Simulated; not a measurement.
# YIrO2, ωPBEh: a self-consistent calculation at fixed positions

Program: an electronic-structure code (development build), plane waves with its own PAW datasets. The cell is a known structure type with other elements put in, then strained and with its atoms displaced. It was generated, and needn't be a real material.

## Input

Lengths are in Å, energies in eV and positions fractional. Keys for the starting density, mixing and convergence are left out.

```yaml
crystal:
  lattice:
    - [3.858768, 0.069758, -0.003871]
    - [0.069758, 3.948785, -0.025889]
    - [-0.003337, -0.022319, 3.418493]
  atoms:
    - { symbol: "Y", position: [0.507081, 0.510845, 0.491769] }
    - { symbol: Ir, position: [0.991819, 0.990283, 0.987707], spin: 1.0 }
    - { symbol: O, position: [0.503124, 0.02196, 0.002834] }
    - { symbol: O, position: [0.021095, 0.513001, 0.006669] }
kpoints:
  mp_grid: { grid: [3, 3, 3], shift: [0, 0, 0] }
magnetization:
  spin_polarized: true
scf:
  occupations: { method: fermi_dirac, width: 0.0142 }
hamiltonian:
  pseudopotentials: { kind: paw }
  xc: wpbeh
basis:
  ecutwfc: 420
```

## Result

The hybrid ran on the mesh above. Its free energy and density were then corrected to a 5×5×5 mesh, by adding the change that a PBE run showed between the two meshes.

- Free energy: -16912.2624 eV per cell, -4228.0656 eV per atom (its zero depends on the PAW datasets)
- Valence electrons: 40
- k-points at the start of the run: 14
- Spin: collinear, with every site's spin moment under 0.01 μB

Electrons near each atom are the smooth valence density's integral over a sphere (radii in Å: Y 1.40, Ir 1.40, O 0.95). The spheres may overlap, only waves up to 11 Å⁻¹ are summed, and the values aren't ionic charges.

| Atom | Electrons |
|---|---|
| Y 1 | 8.70 |
| Ir 2 | 16.77 |
| O 3 | 5.87 |
| O 4 | 5.85 |

Long-wave Fourier components of the smooth valence density, as its integral over the cell times exp(-iG·r), in electrons:

| h k l | d, Å | Re | Im |
|---|---|---|---|
| 0 1 0 | 3.947 | 5.69 | 0.92 |
| 1 0 0 | 3.857 | 5.62 | 0.34 |
| 0 0 1 | 3.418 | 14.6 | 0.27 |
| 1 1 0 | 2.809 | 5.75 | 2.16 |
| 1 -1 0 | 2.711 | 5.37 | -0.26 |
| 0 1 -1 | 2.601 | 12.7 | -1.02 |
| 0 1 1 | 2.567 | 12.4 | 0.96 |
| 1 0 -1 | 2.560 | 12.5 | -1.02 |
| 1 0 1 | 2.556 | 12.3 | 0.56 |
| 1 1 -1 | 2.182 | -3.38 | 1.86 |
| 1 1 1 | 2.159 | -3.42 | 2.92 |
| 1 -1 1 | 2.132 | -3.38 | 0.18 |
| 1 -1 -1 | 2.116 | -3.38 | -0.90 |
| 0 2 0 | 1.973 | 14.2 | -0.94 |

This state isn't known to be the ground state.
